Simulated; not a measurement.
# AuGd2Si4Al6, r2SCAN: a self-consistent calculation at fixed positions

Program: an electronic-structure code (development build), plane waves with its own PAW datasets. The cell is disordered. It was generated, and needn't be a real material.

## Input

Lengths are in Å, energies in eV and positions fractional. Keys for the starting density, mixing and convergence are left out.

```yaml
crystal:
  lattice:
    - [5.923535, 0.068612, 0.549124]
    - [-0.728623, 6.897597, 1.631848]
    - [-0.171611, -1.361467, 6.500988]
  atoms:
    - { symbol: Au, position: [0.40589, 0.023381, 0.328081] }
    - { symbol: Gd, position: [0.999228, 0.990422, 0.035948] }
    - { symbol: Gd, position: [0.02385, 0.353085, 0.397246] }
    - { symbol: Si, position: [0.714053, 0.631899, 0.946545] }
    - { symbol: Si, position: [0.053182, 0.774927, 0.420343] }
    - { symbol: Si, position: [0.51511, 0.376442, 0.187096] }
    - { symbol: Si, position: [0.256621, 0.426581, 0.91155] }
    - { symbol: Al, position: [0.755017, 0.98249, 0.567244] }
    - { symbol: Al, position: [0.512118, 0.949767, 0.947157] }
    - { symbol: Al, position: [0.585286, 0.636773, 0.466483] }
    - { symbol: Al, position: [0.262818, 0.744622, 0.731476] }
    - { symbol: Al, position: [0.706221, 0.305972, 0.79118] }
    - { symbol: Al, position: [0.319952, 0.151208, 0.68867] }
kpoints:
  mp_grid: { grid: [3, 3, 3], shift: [0.5, 0.5, 0.5] }
magnetization:
  spin_polarized: false
scf:
  occupations: { method: fermi_dirac }
  lower_state_search: standard
hamiltonian:
  pseudopotentials: { kind: paw }
  xc: r2scan
basis:
  ecutwfc: 500
```

## Result

- Free energy: -37637.4976 eV per cell, -2895.1921 eV per atom (its zero depends on the PAW datasets)
- Energy extrapolated to zero smearing: -37637.3423 eV per cell
- Valence electrons: 89
- k-points at the start of the run: 14
- Spin: not polarised

Electrons near each atom are the smooth valence density's integral over a sphere (radii in Å: Au 1.40, Gd 1.40, Si 1.40, Al 1.40). The spheres may overlap, only waves up to 11 Å⁻¹ are summed, and the values aren't ionic charges.

| Atom | Electrons |
|---|---|
| Au 1 | 17.95 |
| Gd 2 | 15.88 |
| Gd 3 | 15.82 |
| Si 4 | 3.07 |
| Si 5 | 3.24 |
| Si 6 | 3.20 |
| Si 7 | 3.17 |
| Al 8 | 2.03 |
| Al 9 | 2.23 |
| Al 10 | 1.84 |
| Al 11 | 2.14 |
| Al 12 | 2.02 |
| Al 13 | 2.21 |

Long-wave Fourier components of the smooth valence density, as its integral over the cell times exp(-iG·r), in electrons:

| h k l | d, Å | Re | Im |
|---|---|---|---|
| 0 1 0 | 7.104 | 20.0 | -11.4 |
| 0 0 1 | 6.628 | -3.78 | -22.3 |
| 1 0 0 | 5.923 | 10.4 | -11.0 |
| 0 1 1 | 4.928 | 1.48 | -2.28 |
| 0 1 -1 | 4.769 | 17.1 | 18.2 |
| 1 -1 0 | 4.718 | -1.66 | -1.79 |
| 1 0 1 | 4.565 | -2.58 | 5.15 |
| 1 1 0 | 4.397 | -8.97 | -12.1 |
| 1 0 -1 | 4.281 | 12.5 | 5.90 |
| 1 -1 1 | 3.898 | 18.9 | 3.91 |
| 1 -1 -1 | 3.791 | 26.0 | -12.3 |
| 1 1 1 | 3.785 | 13.7 | 21.3 |
| 1 1 -1 | 3.554 | 30.8 | -2.44 |
| 0 2 0 | 3.552 | 20.4 | 10.3 |

This state isn't known to be the ground state.
